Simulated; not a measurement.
# Gd2Ga4, PBE: a self-consistent calculation at fixed positions

Program: an electronic-structure code (development build), plane waves with its own PAW datasets. The cell is strained, with displaced atoms. It was generated, and needn't be a real material.

## Input

Lengths are in Å, energies in eV and positions fractional. Keys for the starting density, mixing and convergence are left out.

```yaml
crystal:
  lattice:
    - [4.165378, 0.037648, -0.011304]
    - [-2.050085, 3.626725, -0.013991]
    - [-0.022147, -0.04444, 8.259691]
  atoms:
    - { symbol: Gd, position: [0.019368, 0.97748, 0.968037] }
    - { symbol: Gd, position: [0.011882, 0.987592, 0.49198] }
    - { symbol: Ga, position: [0.40608, 0.747119, 0.250353] }
    - { symbol: Ga, position: [0.337254, 0.672859, 0.773264] }
    - { symbol: Ga, position: [0.730986, 0.329596, 0.234341] }
    - { symbol: Ga, position: [0.685824, 0.357248, 0.749769] }
kpoints:
  mp_grid: { grid: [5, 5, 2], shift: [0.0, 0.0, 0.5] }
magnetization:
  spin_polarized: false
scf:
  occupations: { method: fermi_dirac }
  lower_state_search: "off"
hamiltonian:
  pseudopotentials: { kind: paw }
  xc: pbe
basis:
  ecutwfc: 420
```

## Result

- Free energy: -33785.0869 eV per cell, -5630.8478 eV per atom (its zero depends on the PAW datasets)
- Energy extrapolated to zero smearing: -33784.2227 eV per cell
- Valence electrons: 88
- k-points at the start of the run: 25
- Spin: not polarised

Electrons near each atom are the smooth valence density's integral over a sphere (radii in Å: Gd 1.40, Ga 1.40). The spheres may overlap, only waves up to 11 Å⁻¹ are summed, and the values aren't ionic charges.

| Atom | Electrons |
|---|---|
| Gd 1 | 15.91 |
| Gd 2 | 15.85 |
| Ga 3 | 12.40 |
| Ga 4 | 12.39 |
| Ga 5 | 12.37 |
| Ga 6 | 12.38 |

Long-wave Fourier components of the smooth valence density, as its integral over the cell times exp(-iG·r), in electrons:

| h k l | d, Å | Re | Im |
|---|---|---|---|
| 0 0 1 | 8.259 | 2.66 | 2.39 |
| 0 0 2 | 4.130 | -16.3 | 7.54 |
| 0 1 0 | 3.645 | 8.23 | 4.97 |
| 1 0 0 | 3.644 | 5.46 | 2.70 |
| 1 -1 0 | 3.589 | 0.12 | -2.61 |
| 0 1 -1 | 3.348 | -1.43 | 5.14 |
| 1 0 -1 | 3.347 | -4.78 | -2.90 |
| 1 0 1 | 3.322 | 2.60 | 1.32 |
| 0 1 1 | 3.322 | -1.36 | -2.90 |
| 1 -1 1 | 3.292 | 1.42 | 4.66 |
| 1 -1 -1 | 3.291 | -5.28 | -5.70 |
| 0 0 3 | 2.753 | -7.70 | 4.52 |
| 0 1 -2 | 2.747 | 36.3 | -4.16 |
| 1 0 -2 | 2.746 | 29.9 | -9.90 |

This state isn't known to be the ground state.
